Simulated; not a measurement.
# In4O6, PBE: a self-consistent calculation at fixed positions

Program: an electronic-structure code (development build), plane waves with its own PAW datasets. The cell is a known structure type with other elements put in, at an estimated volume. It was generated, and needn't be a real material.

## Input

Lengths are in Å, energies in eV and positions fractional. Keys for the starting density, mixing and convergence are left out.

```yaml
crystal:
  lattice:
    - [2.671904, 4.627869, 0.0]
    - [-2.671904, 4.627869, 0.0]
    - [0.0, -3.085246, 4.8621]
  atoms:
    - { symbol: In, position: [0.35216, 0.35216, 0.05648] }
    - { symbol: In, position: [0.14784, 0.14784, 0.44352] }
    - { symbol: In, position: [0.64784, 0.64784, 0.94352] }
    - { symbol: In, position: [0.85216, 0.85216, 0.55648] }
    - { symbol: O, position: [0.55624, 0.94376, 0.75] }
    - { symbol: O, position: [0.25, 0.55624, 0.75] }
    - { symbol: O, position: [0.94376, 0.25, 0.75] }
    - { symbol: O, position: [0.44376, 0.05624, 0.25] }
    - { symbol: O, position: [0.75, 0.44376, 0.25] }
    - { symbol: O, position: [0.05624, 0.75, 0.25] }
kpoints:
  mp_grid: { grid: [4, 4, 4], shift: [0.0, 0.0, 0.0] }
magnetization:
  spin_polarized: false
scf:
  occupations: { method: fermi_dirac }
  lower_state_search: "off"
hamiltonian:
  pseudopotentials: { kind: paw }
  xc: pbe
basis:
  ecutwfc: 420
```

## Result

- Free energy: -25795.5837 eV per cell, -2579.5584 eV per atom (its zero depends on the PAW datasets)
- Energy extrapolated to zero smearing: -25795.5837 eV per cell
- Valence electrons: 88
- k-points at the start of the run: 13
- Spin: not polarised

Electrons near each atom are the smooth valence density's integral over a sphere (radii in Å: In 1.40, O 0.95). The spheres may overlap, only waves up to 11 Å⁻¹ are summed, and the values aren't ionic charges.

| Atom | Electrons |
|---|---|
| In 1 | 11.82 |
| In 2 | 11.82 |
| In 3 | 11.82 |
| In 4 | 11.82 |
| O 5 | 5.75 |
| O 6 | 5.75 |
| O 7 | 5.75 |
| O 8 | 5.75 |
| O 9 | 5.75 |
| O 10 | 5.75 |

Long-wave Fourier components of the smooth valence density, as its integral over the cell times exp(-iG·r), in electrons:

| h k l | d, Å | Re | Im |
|---|---|---|---|
| 0 1 -1 | 3.908 | -13.4 | 0.00 |
| 1 0 -1 | 3.908 | -13.4 | 0.00 |
| 1 1 0 | 3.908 | -13.4 | 0.00 |
| 0 1 1 | 2.864 | -21.5 | 0.00 |
| 1 0 1 | 2.864 | -21.5 | 0.00 |
| 1 1 -2 | 2.864 | -21.5 | 0.00 |
| 1 2 -1 | 2.672 | 15.1 | 0.00 |
| 1 -1 0 | 2.672 | 15.1 | 0.00 |
| 2 1 -1 | 2.672 | 15.1 | 0.00 |
| 0 0 2 | 2.431 | -4.15 | 0.00 |
| 1 2 0 | 2.342 | -18.7 | 0.00 |
| 1 2 -2 | 2.342 | 18.7 | 0.00 |
| 1 -1 1 | 2.342 | -18.7 | 0.00 |
| 1 -1 -1 | 2.342 | 18.7 | 0.00 |

This state isn't known to be the ground state.
